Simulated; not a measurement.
# Ba3Si2Ge2, a composed functional: a self-consistent calculation at fixed positions

Program: an electronic-structure code (development build), plane waves with its own PAW datasets. The cell is a known structure type with other elements put in, at an estimated volume, with no exact symmetry. It was generated, and needn't be a real material.

## Input

Lengths are in Å, energies in eV and positions fractional. Keys for the starting density, mixing and convergence are left out.

```yaml
crystal:
  lattice:
    - [-0.1640664, -0.01225761, 5.01895193]
    - [4.22530163, 0.05004648, -0.13574798]
    - [2.3111689, 10.03304213, -2.6009554]
  atoms:
    - { symbol: Ba, position: [0.981153, 0.44349, 0.012771] }
    - { symbol: Si, position: [0.361626, 0.600544, 0.756317] }
    - { symbol: Si, position: [0.698261, 0.340234, 0.278613] }
    - { symbol: Ge, position: [0.480932, 0.976072, 0.905637] }
    - { symbol: Ge, position: [0.564977, 0.89012, 0.113723] }
    - { symbol: Ba, position: [0.217029, 0.828611, 0.389845] }
    - { symbol: Ba, position: [0.787141, 0.143022, 0.670534] }
kpoints:
  mp_grid: { grid: [4, 5, 2], shift: [0.0, 0.0, 0.5] }
magnetization:
  spin_polarized: false
scf:
  occupations: { method: methfessel_paxton, width: 0.0317 }
  lower_state_search: "off"
hamiltonian:
  pseudopotentials: { kind: paw }
  xc: { exchange: { rpw86: 0.82, b88: 0.18 }, correlation: pbe }
basis:
  ecutwfc: 420
```

## Result

- Free energy: -27937.3750 eV per cell, -3991.0536 eV per atom (its zero depends on the PAW datasets)
- Energy extrapolated to zero smearing: -27937.3749 eV per cell
- Valence electrons: 66
- k-points at the start of the run: 20
- Spin: not polarised

Electrons near each atom are the smooth valence density's integral over a sphere (radii in Å: Ba 1.40, Si 1.40, Ge 1.40). The spheres may overlap, only waves up to 11 Å⁻¹ are summed, and the values aren't ionic charges.

| Atom | Electrons |
|---|---|
| Ba 1 | 7.43 |
| Si 2 | 3.18 |
| Si 3 | 3.08 |
| Ge 4 | 13.37 |
| Ge 5 | 13.26 |
| Ba 6 | 7.38 |
| Ba 7 | 7.41 |

Long-wave Fourier components of the smooth valence density, as its integral over the cell times exp(-iG·r), in electrons:

| h k l | d, Å | Re | Im |
|---|---|---|---|
| 0 0 1 | 10.000 | 18.6 | 0.18 |
| 0 0 2 | 5.000 | 5.02 | 0.27 |
| 1 0 -1 | 4.865 | -12.4 | 4.81 |
| 1 0 0 | 4.857 | -16.2 | 4.52 |
| 0 1 1 | 4.146 | 14.6 | 5.38 |
| 0 1 0 | 4.108 | 17.8 | 6.98 |
| 1 0 -2 | 4.013 | -13.4 | -1.93 |
| 1 0 1 | 3.999 | -13.6 | 3.73 |
| 0 1 2 | 3.602 | 0.65 | 4.63 |
| 0 1 -1 | 3.527 | 1.39 | 2.41 |
| 1 -1 -1 | 3.335 | -11.1 | 10.5 |
| 0 0 3 | 3.333 | 3.07 | -3.70 |
| 1 -1 -2 | 3.184 | -20.6 | 5.18 |
| 1 -1 0 | 3.144 | -24.1 | 11.0 |

This state isn't known to be the ground state.
